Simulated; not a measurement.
# SbBa2O6Lu, PBE: a self-consistent calculation at fixed positions

Program: an electronic-structure code (development build), plane waves with its own PAW datasets. The cell is a known structure type with other elements put in, at an estimated volume. It was generated, and needn't be a real material.

## Input

Lengths are in Å, energies in eV and positions fractional. Keys for the starting density, mixing and convergence are left out.

```yaml
crystal:
  lattice:
    - [0.0, 4.278255, 4.278255]
    - [4.278255, 0.0, 4.278255]
    - [4.278255, 4.278255, 0.0]
  atoms:
    - { symbol: Sb, position: [0.0, 0.0, 0.0] }
    - { symbol: Ba, position: [0.25, 0.25, 0.25] }
    - { symbol: Ba, position: [0.75, 0.75, 0.75] }
    - { symbol: O, position: [0.765, 0.235, 0.235] }
    - { symbol: O, position: [0.235, 0.765, 0.235] }
    - { symbol: O, position: [0.235, 0.765, 0.765] }
    - { symbol: O, position: [0.765, 0.235, 0.765] }
    - { symbol: O, position: [0.235, 0.235, 0.765] }
    - { symbol: O, position: [0.765, 0.765, 0.235] }
    - { symbol: Lu, position: [0.5, 0.5, 0.5] }
kpoints:
  mp_grid: { grid: [4, 4, 4], shift: [0.0, 0.0, 0.0] }
magnetization:
  spin_polarized: false
scf:
  occupations: { method: fermi_dirac }
  lower_state_search: "off"
hamiltonian:
  pseudopotentials: { kind: paw }
  xc: pbe
basis:
  ecutwfc: 420
```

## Result

- Free energy: -36532.0891 eV per cell, -3653.2089 eV per atom (its zero depends on the PAW datasets)
- Energy extrapolated to zero smearing: -36532.0891 eV per cell
- Valence electrons: 96
- k-points at the start of the run: 8
- Spin: not polarised

Electrons near each atom are the smooth valence density's integral over a sphere (radii in Å: Sb 1.40, Ba 1.40, O 0.95, Lu 1.40). The spheres may overlap, only waves up to 11 Å⁻¹ are summed, and the values aren't ionic charges.

| Atom | Electrons |
|---|---|
| Sb 1 | 13.82 |
| Ba 2 | 7.36 |
| Ba 3 | 7.36 |
| O 4 | 5.69 |
| O 5 | 5.69 |
| O 6 | 5.69 |
| O 7 | 5.69 |
| O 8 | 5.69 |
| O 9 | 5.69 |
| Lu 10 | 23.00 |

Long-wave Fourier components of the smooth valence density, as its integral over the cell times exp(-iG·r), in electrons:

| h k l | d, Å | Re | Im |
|---|---|---|---|
| 0 0 1 | 4.940 | -6.31 | 0.00 |
| 0 1 0 | 4.940 | -6.31 | 0.00 |
| 1 0 0 | 4.940 | -6.31 | 0.00 |
| 1 1 1 | 4.940 | -6.31 | 0.00 |
| 0 1 1 | 4.278 | 30.7 | 0.00 |
| 1 0 1 | 4.278 | 30.7 | 0.00 |
| 1 1 0 | 4.278 | 30.7 | 0.00 |
| 0 1 -1 | 3.025 | 24.1 | 0.00 |
| 1 0 -1 | 3.025 | 24.1 | 0.00 |
| 1 1 2 | 3.025 | 24.1 | 0.00 |
| 1 2 1 | 3.025 | 24.1 | 0.00 |
| 1 -1 0 | 3.025 | 24.1 | 0.00 |
| 2 1 1 | 3.025 | 24.1 | 0.00 |
| 0 1 2 | 2.580 | -8.70 | 0.00 |

This state isn't known to be the ground state.
